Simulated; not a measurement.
# I6C2H2, PBE: a self-consistent calculation at fixed positions

Program: an electronic-structure code (development build), plane waves with its own PAW datasets. The cell is strained, with displaced atoms. It was generated, and needn't be a real material.

## Input

Lengths are in Å, energies in eV and positions fractional. Keys for the starting density, mixing and convergence are left out.

```yaml
crystal:
  lattice:
    - [3.210796, 6.077962, -0.050629]
    - [-3.341132, 6.153212, 0.055404]
    - [-0.1169, 0.003039, 6.952702]
  atoms:
    - { symbol: I, position: [0.353048, 0.695244, 0.006473] }
    - { symbol: I, position: [0.317896, 0.047869, 0.498197] }
    - { symbol: I, position: [0.96053, 0.347044, 4.3e-05] }
    - { symbol: I, position: [0.652117, 0.30614, 0.488121] }
    - { symbol: I, position: [0.672957, 0.966451, 0.004648] }
    - { symbol: I, position: [0.055442, 0.647913, 0.506022] }
    - { symbol: C, position: [0.654601, 0.667899, 0.080706] }
    - { symbol: C, position: [0.326681, 0.333016, 0.597565] }
    - { symbol: H, position: [0.661735, 0.666872, 0.242177] }
    - { symbol: H, position: [0.338282, 0.338344, 0.738301] }
kpoints:
  mp_grid: { grid: [3, 3, 3], shift: [0.5, 0.0, 0.5] }
magnetization:
  spin_polarized: false
scf:
  occupations: { method: fermi_dirac }
  lower_state_search: "off"
hamiltonian:
  pseudopotentials: { kind: paw }
  xc: pbe
basis:
  ecutwfc: 420
```

## Result

- Free energy: -45607.0911 eV per cell, -4560.7091 eV per atom (its zero depends on the PAW datasets)
- Energy extrapolated to zero smearing: -45607.0910 eV per cell
- Valence electrons: 112
- k-points at the start of the run: 14
- Spin: not polarised

Electrons near each atom are the smooth valence density's integral over a sphere (radii in Å: I 1.40, C 1.06, H 0.66). The spheres may overlap, only waves up to 11 Å⁻¹ are summed, and the values aren't ionic charges.

| Atom | Electrons |
|---|---|
| I 1 | 15.20 |
| I 2 | 15.10 |
| I 3 | 15.11 |
| I 4 | 15.06 |
| I 5 | 15.08 |
| I 6 | 15.21 |
| C 7 | 3.96 |
| C 8 | 4.07 |
| H 9 | 0.83 |
| H 10 | 1.02 |

Long-wave Fourier components of the smooth valence density, as its integral over the cell times exp(-iG·r), in electrons:

| h k l | d, Å | Re | Im |
|---|---|---|---|
| 0 0 1 | 6.950 | 0.19 | -1.46 |
| 1 1 0 | 6.114 | -4.56 | -0.10 |
| 0 1 0 | 5.827 | -3.07 | -1.49 |
| 1 0 0 | 5.720 | -6.49 | -1.62 |
| 1 1 1 | 4.591 | -4.85 | -18.5 |
| 1 1 -1 | 4.590 | 3.80 | -15.5 |
| 0 1 1 | 4.531 | 3.98 | 14.1 |
| 1 0 -1 | 4.480 | -5.70 | 12.9 |
| 0 1 -1 | 4.402 | -2.55 | 14.8 |
| 1 0 1 | 4.356 | 3.73 | 15.9 |
| 1 2 0 | 3.495 | -26.8 | 1.68 |
| 0 0 2 | 3.475 | 68.0 | -5.59 |
| 2 1 0 | 3.427 | -20.8 | 1.12 |
| 1 -1 0 | 3.274 | -27.4 | 1.32 |

This state isn't known to be the ground state.
